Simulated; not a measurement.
# Y2Ir4, r2SCAN: a self-consistent calculation at fixed positions

Program: an electronic-structure code (development build), plane waves with its own PAW datasets. The cell matches entry 1523499 of the Crystallography Open Database, at 0.977 times its volume per atom.

## Input

Lengths are in Å, energies in eV and positions fractional. Keys for the starting density, mixing and convergence are left out.

```yaml
crystal:
  lattice:
    - [0.0, 3.73252223, 3.73252223]
    - [3.73252223, 0.0, 3.73252223]
    - [3.73252223, 3.73252223, 0.0]
  atoms:
    - { symbol: "Y", position: [0.0, 0.0, 0.0] }
    - { symbol: "Y", position: [0.25, 0.25, 0.25] }
    - { symbol: Ir, position: [0.625, 0.625, 0.625] }
    - { symbol: Ir, position: [0.125, 0.625, 0.625] }
    - { symbol: Ir, position: [0.625, 0.625, 0.125] }
    - { symbol: Ir, position: [0.625, 0.125, 0.625] }
kpoints:
  mp_grid: { grid: [4, 4, 4], shift: [0.0, 0.0, 0.0] }
magnetization:
  spin_polarized: false
scf:
  occupations: { method: fermi_dirac }
  lower_state_search: "off"
hamiltonian:
  pseudopotentials: { kind: paw }
  xc: r2scan
basis:
  ecutwfc: 500
```

## Result

- Free energy: -55519.5920 eV per cell, -9253.2653 eV per atom (its zero depends on the PAW datasets)
- Energy extrapolated to zero smearing: -55519.5297 eV per cell
- Valence electrons: 90
- k-points at the start of the run: 8
- Spin: not polarised

Electrons near each atom are the smooth valence density's integral over a sphere (radii in Å: Y 1.40, Ir 1.40). The spheres may overlap, only waves up to 11 Å⁻¹ are summed, and the values aren't ionic charges.

| Atom | Electrons |
|---|---|
| Y 1 | 9.00 |
| Y 2 | 9.00 |
| Ir 3 | 16.28 |
| Ir 4 | 16.28 |
| Ir 5 | 16.28 |
| Ir 6 | 16.28 |

Long-wave Fourier components of the smooth valence density, as its integral over the cell times exp(-iG·r), in electrons:

| h k l | d, Å | Re | Im |
|---|---|---|---|
| 0 1 0 | 4.310 | -11.0 | 11.0 |
| 1 0 0 | 4.310 | -11.0 | 11.0 |
| 1 1 1 | 4.310 | -11.0 | -11.0 |
| 0 0 1 | 4.310 | -11.0 | 11.0 |
| 1 -1 0 | 2.639 | 8.73 | 0.00 |
| 0 1 -1 | 2.639 | 8.73 | 0.00 |
| 1 0 -1 | 2.639 | 8.73 | 0.00 |
| 1 2 1 | 2.639 | 8.73 | 0.00 |
| 2 1 1 | 2.639 | 8.73 | 0.00 |
| 1 1 2 | 2.639 | 8.73 | 0.00 |
| 1 2 0 | 2.251 | 13.4 | 13.4 |
| 1 -1 1 | 2.251 | 13.4 | -13.4 |
| 1 -1 -1 | 2.251 | 13.4 | 13.4 |
| 2 1 0 | 2.251 | 13.4 | 13.4 |

This state isn't known to be the ground state.
